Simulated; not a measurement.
# SrScF2Bi2S4, PBE: a self-consistent calculation at fixed positions

Program: an electronic-structure code (development build), plane waves with its own PAW datasets. The cell is a crystal's, with a point defect. It was generated, and needn't be a real material.

## Input

Lengths are in Å, energies in eV and positions fractional. Keys for the starting density, mixing and convergence are left out.

```yaml
crystal:
  lattice:
    - [3.908787, 0.002305, -0.000202]
    - [0.002305, 3.912198, -0.00099]
    - [-0.000685, -0.003352, 13.243849]
  atoms:
    - { symbol: Sr, position: [0.275604, 0.289676, 0.099371] }
    - { symbol: Sc, position: [0.751077, 0.736508, 0.901164] }
    - { symbol: F, position: [0.726734, 0.253788, 0.002932] }
    - { symbol: F, position: [0.221245, 0.698549, 0.000445] }
    - { symbol: Bi, position: [0.28589, 0.236864, 0.640215] }
    - { symbol: Bi, position: [0.75529, 0.725364, 0.357118] }
    - { symbol: S, position: [0.305491, 0.268072, 0.385877] }
    - { symbol: S, position: [0.801314, 0.737887, 0.629335] }
    - { symbol: S, position: [0.249992, 0.270468, 0.819788] }
    - { symbol: S, position: [0.700932, 0.74108, 0.17984] }
kpoints:
  mp_grid: { grid: [5, 5, 2], shift: [0.0, 0.5, 0.5] }
magnetization:
  spin_polarized: false
scf:
  occupations: { method: cold, width: 0.0104 }
  lower_state_search: "off"
hamiltonian:
  pseudopotentials: { kind: paw }
  xc: pbe
basis:
  ecutwfc: 420
```

## Result

- Free energy: -35706.6759 eV per cell, -3570.6676 eV per atom (its zero depends on the PAW datasets)
- Energy extrapolated to zero smearing: -35706.6757 eV per cell
- Valence electrons: 89
- k-points at the start of the run: 25
- Spin: not polarised

Electrons near each atom are the smooth valence density's integral over a sphere (radii in Å: Sr 1.40, Sc 1.40, F 0.96, Bi 1.40, S 1.32). The spheres may overlap, only waves up to 11 Å⁻¹ are summed, and the values aren't ionic charges.

| Atom | Electrons |
|---|---|
| Sr 1 | 8.36 |
| Sc 2 | 9.25 |
| F 3 | 6.75 |
| F 4 | 6.77 |
| Bi 5 | 12.84 |
| Bi 6 | 12.86 |
| S 7 | 5.34 |
| S 8 | 5.31 |
| S 9 | 5.41 |
| S 10 | 5.55 |

Long-wave Fourier components of the smooth valence density, as its integral over the cell times exp(-iG·r), in electrons:

| h k l | d, Å | Re | Im |
|---|---|---|---|
| 0 0 1 | 13.244 | 8.57 | 0.68 |
| 0 0 2 | 6.622 | 7.56 | 0.58 |
| 0 0 3 | 4.415 | 24.5 | 0.60 |
| 0 1 0 | 3.912 | -6.37 | 1.20 |
| 1 0 0 | 3.909 | -3.84 | 1.69 |
| 0 1 -1 | 3.752 | -11.8 | -0.66 |
| 0 1 1 | 3.751 | 5.55 | 3.49 |
| 1 0 -1 | 3.749 | -8.53 | 0.03 |
| 1 0 1 | 3.749 | 9.16 | 2.72 |
| 0 1 -2 | 3.369 | 15.3 | 0.95 |
| 0 1 2 | 3.368 | -19.4 | -2.29 |
| 1 0 -2 | 3.366 | 18.1 | -2.06 |
| 1 0 2 | 3.366 | -16.7 | 1.51 |
| 0 0 4 | 3.311 | -21.1 | 1.23 |

This state isn't known to be the ground state.
